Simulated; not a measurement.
# Tm3Hg3, PBE: a self-consistent calculation at fixed positions

Program: an electronic-structure code (development build), plane waves with its own PAW datasets. The cell is a slab in vacuum. It was generated, and needn't be a real material.

## Input

Lengths are in Å, energies in eV and positions fractional. Keys for the starting density, mixing and convergence are left out.

```yaml
crystal:
  lattice:
    - [3.510709, 0.0, 0.0]
    - [-5.2e-05, 3.506873, 0.0]
    - [0.0, 0.0, 19.092354]
  atoms:
    - { symbol: Tm, position: [0.503742, 0.42927, 0.037664], spin: 2.0 }
    - { symbol: Tm, position: [0.503213, 0.471546, 0.222699], spin: -2.0 }
    - { symbol: Tm, position: [0.514173, 0.533818, 0.420501], spin: 2.0 }
    - { symbol: Hg, position: [0.991299, 0.989126, 0.128475] }
    - { symbol: Hg, position: [0.042822, 0.073105, 0.308992] }
    - { symbol: Hg, position: [0.975778, 0.943067, 0.518798] }
kpoints:
  mp_grid: { grid: [5, 5, 1], shift: [0.0, 0.5, 0.0] }
magnetization:
  spin_polarized: true
scf:
  occupations: { method: fermi_dirac }
hamiltonian:
  pseudopotentials: { kind: paw }
  xc: pbe
basis:
  ecutwfc: 420
```

## Result

- Free energy: -80176.2852 eV per cell, -13362.7142 eV per atom (its zero depends on the PAW datasets)
- Energy extrapolated to zero smearing: -80175.9417 eV per cell
- Valence electrons: 129
- k-points at the start of the run: 13
- Spin: collinear
- Total spin moment of the cell: about 1.1 μB

Electrons near each atom are the smooth valence density's integral over a sphere (radii in Å: Tm 1.40, Hg 1.40). The spheres may overlap, only waves up to 11 Å⁻¹ are summed, and the values aren't ionic charges. The spin moments are the program's own, from other spheres that don't overlap.

| Atom | Electrons | Spin moment, μB |
|---|---|---|
| Tm 1 | 20.90 | 1.23 |
| Tm 2 | 21.02 | -1.32 |
| Tm 3 | 20.88 | 1.25 |
| Hg 4 | 18.83 | 0.00 |
| Hg 5 | 18.80 | 0.00 |
| Hg 6 | 18.57 | -0.01 |

Long-wave Fourier components of the smooth valence density, as the integral over the cell of the density times exp(-iG·r), in electrons:

| h k l | d, Å | Re | Im |
|---|---|---|---|
| 0 0 1 | 19.092 | -7.10 | -68.9 |
| 0 0 2 | 9.546 | 14.3 | -9.59 |
| 0 0 3 | 6.364 | -10.2 | -13.8 |
| 0 0 4 | 4.773 | 17.8 | -8.39 |
| 0 0 5 | 3.818 | -1.49 | -15.0 |
| 1 0 0 | 3.511 | -9.66 | 1.42 |
| 0 1 0 | 3.507 | -9.14 | -7.13 |
| 1 0 1 | 3.453 | -15.3 | 6.75 |
| 1 0 -1 | 3.453 | -11.3 | -8.96 |
| 0 1 1 | 3.449 | -19.5 | -4.79 |
| 0 1 -1 | 3.449 | -2.24 | -20.5 |
| 1 0 2 | 3.295 | -2.54 | -2.98 |
| 1 0 -2 | 3.295 | -7.92 | 13.9 |
| 0 1 2 | 3.292 | -5.05 | -2.10 |

This state isn't known to be the ground state. An open f shell has many self-consistent states, and a run often ends in a higher one.
